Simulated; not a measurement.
# Hf4Pb2O8, r2SCAN: a self-consistent calculation at fixed positions

Program: an electronic-structure code (development build), plane waves with its own PAW datasets. The cell is a known structure type with other elements put in, at an estimated volume. It was generated, and needn't be a real material.

## Input

Lengths are in Å, energies in eV and positions fractional. Keys for the starting density, mixing and convergence are left out.

```yaml
crystal:
  lattice:
    - [5.906386, 0.0, 0.0]
    - [0.0, 10.409696, 0.0]
    - [0.0, 0.0, 3.315747]
  atoms:
    - { symbol: Hf, position: [0.0622, 0.3222, 0.5] }
    - { symbol: Hf, position: [0.9378, 0.6778, 0.5] }
    - { symbol: Hf, position: [0.5622, 0.1778, 0.5] }
    - { symbol: Hf, position: [0.4378, 0.8222, 0.5] }
    - { symbol: Pb, position: [0.0, 0.0, 0.0] }
    - { symbol: Pb, position: [0.5, 0.5, 0.0] }
    - { symbol: O, position: [0.2295, 0.0433, 0.5] }
    - { symbol: O, position: [0.7705, 0.9567, 0.5] }
    - { symbol: O, position: [0.7295, 0.4567, 0.5] }
    - { symbol: O, position: [0.2705, 0.5433, 0.5] }
    - { symbol: O, position: [0.3722, 0.3141, 0.0] }
    - { symbol: O, position: [0.6278, 0.6859, 0.0] }
    - { symbol: O, position: [0.8722, 0.1859, 0.0] }
    - { symbol: O, position: [0.1278, 0.8141, 0.0] }
kpoints:
  mp_grid: { grid: [3, 2, 5], shift: [0.0, 0.5, 0.0] }
magnetization:
  spin_polarized: false
scf:
  occupations: { method: cold, width: 0.1394 }
  lower_state_search: "off"
hamiltonian:
  pseudopotentials: { kind: paw }
  xc: r2scan
basis:
  ecutwfc: 500
```

## Result

- Free energy: -91320.9050 eV per cell, -6522.9218 eV per atom (its zero depends on the PAW datasets)
- Energy extrapolated to zero smearing: -91320.9013 eV per cell
- Valence electrons: 180
- k-points at the start of the run: 6
- Spin: not polarised

Electrons near each atom are the smooth valence density's integral over a sphere (radii in Å: Hf 1.40, Pb 1.40, O 0.95). The spheres may overlap, only waves up to 11 Å⁻¹ are summed, and the values aren't ionic charges.

| Atom | Electrons |
|---|---|
| Hf 1 | 23.67 |
| Hf 2 | 23.67 |
| Hf 3 | 23.67 |
| Hf 4 | 23.67 |
| Pb 5 | 12.44 |
| Pb 6 | 12.44 |
| O 7 | 5.67 |
| O 8 | 5.67 |
| O 9 | 5.67 |
| O 10 | 5.67 |
| O 11 | 5.69 |
| O 12 | 5.69 |
| O 13 | 5.69 |
| O 14 | 5.69 |

Long-wave Fourier components of the smooth valence density, as its integral over the cell times exp(-iG·r), in electrons:

| h k l | d, Å | Re | Im |
|---|---|---|---|
| 0 2 0 | 5.205 | -28.8 | 0.00 |
| 1 1 0 | 5.137 | -5.51 | 0.00 |
| 1 -1 0 | 5.137 | -5.51 | 0.00 |
| 1 2 0 | 3.905 | 24.0 | 0.00 |
| 1 -2 0 | 3.905 | -24.0 | 0.00 |
| 0 0 1 | 3.316 | -56.4 | 0.00 |
| 1 3 0 | 2.992 | 67.8 | 0.00 |
| 1 -3 0 | 2.992 | 67.8 | 0.00 |
| 2 0 0 | 2.953 | 45.9 | 0.00 |
| 2 1 0 | 2.841 | -27.6 | 0.00 |
| 2 -1 0 | 2.841 | 27.6 | 0.00 |
| 0 2 1 | 2.796 | 28.1 | 0.00 |
| 0 2 -1 | 2.796 | 28.1 | 0.00 |
| 1 1 1 | 2.786 | 42.8 | 0.00 |

This state isn't known to be the ground state.
